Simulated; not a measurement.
# Ga2Mo2Hf2, RPBE with spin-orbit coupling: a self-consistent calculation at fixed positions

Program: an electronic-structure code (development build), plane waves with its own PAW datasets. The cell is a known structure type with other elements put in, at an estimated volume. It was generated, and needn't be a real material.

## Input

Lengths are in Å, energies in eV and positions fractional. Keys for the starting density, mixing and convergence are left out.

```yaml
crystal:
  lattice:
    - [3.49723537, 0.0, 0.0]
    - [0.0, 3.49723537, 0.0]
    - [0.0, 0.0, 7.77163493]
  atoms:
    - { symbol: Ga, position: [0.0, 0.5, 0.618] }
    - { symbol: Ga, position: [0.5, 0.0, 0.382] }
    - { symbol: Mo, position: [0.0, 0.0, 0.0], spin: 2, spin_axis: [1.0, 0.0, 0.0] }
    - { symbol: Mo, position: [0.5, 0.5, 0.0], spin: 2, spin_axis: [1.0, 0.0, 0.0] }
    - { symbol: Hf, position: [0.0, 0.5, 0.267] }
    - { symbol: Hf, position: [0.5, 0.0, 0.733] }
kpoints:
  mp_grid: { grid: [5, 5, 3], shift: [0.0, 0.0, 0.0] }
magnetization:
  noncollinear: true
  spin_orbit: true
scf:
  occupations: { method: gaussian, width: 0.0548 }
hamiltonian:
  pseudopotentials: { kind: paw_fr }
  xc: rpbe
basis:
  ecutwfc: 420
```

## Result

- Free energy: -49005.9074 eV per cell, -8167.6512 eV per atom (its zero depends on the PAW datasets)
- Energy extrapolated to zero smearing: -49005.9029 eV per cell
- Valence electrons: 106
- k-points at the start of the run: 18
- Spin: spinor wavefunctions, with every site's spin moment under 0.01 μB

Electrons near each atom are the smooth valence density's integral over a sphere (radii in Å: Ga 1.40, Mo 1.40, Hf 1.40). The spheres may overlap, only waves up to 11 Å⁻¹ are summed, and the values aren't ionic charges.

| Atom | Electrons |
|---|---|
| Ga 1 | 12.38 |
| Ga 2 | 12.38 |
| Mo 3 | 13.41 |
| Mo 4 | 13.41 |
| Hf 5 | 24.48 |
| Hf 6 | 24.48 |

Long-wave Fourier components of the smooth valence density, as its integral over the cell times exp(-iG·r), in electrons:

| h k l | d, Å | Re | Im |
|---|---|---|---|
| 0 0 1 | 7.772 | 2.33 | 0.00 |
| 0 0 2 | 3.886 | -18.2 | 0.00 |
| 0 1 1 | 3.189 | 0.00 | 23.3 |
| 0 1 -1 | 3.189 | 0.00 | -23.3 |
| 1 0 1 | 3.189 | 0.00 | -23.3 |
| 1 0 -1 | 3.189 | 0.00 | 23.3 |
| 0 1 2 | 2.599 | 0.00 | 10.0 |
| 0 1 -2 | 2.599 | 0.00 | -10.0 |
| 1 0 2 | 2.599 | 0.00 | -10.0 |
| 1 0 -2 | 2.599 | 0.00 | 10.0 |
| 0 0 3 | 2.591 | 33.0 | 0.00 |
| 1 1 0 | 2.473 | -33.8 | 0.00 |
| 1 -1 0 | 2.473 | -33.8 | 0.00 |
| 1 1 1 | 2.357 | 25.9 | 0.00 |

This state isn't known to be the ground state.
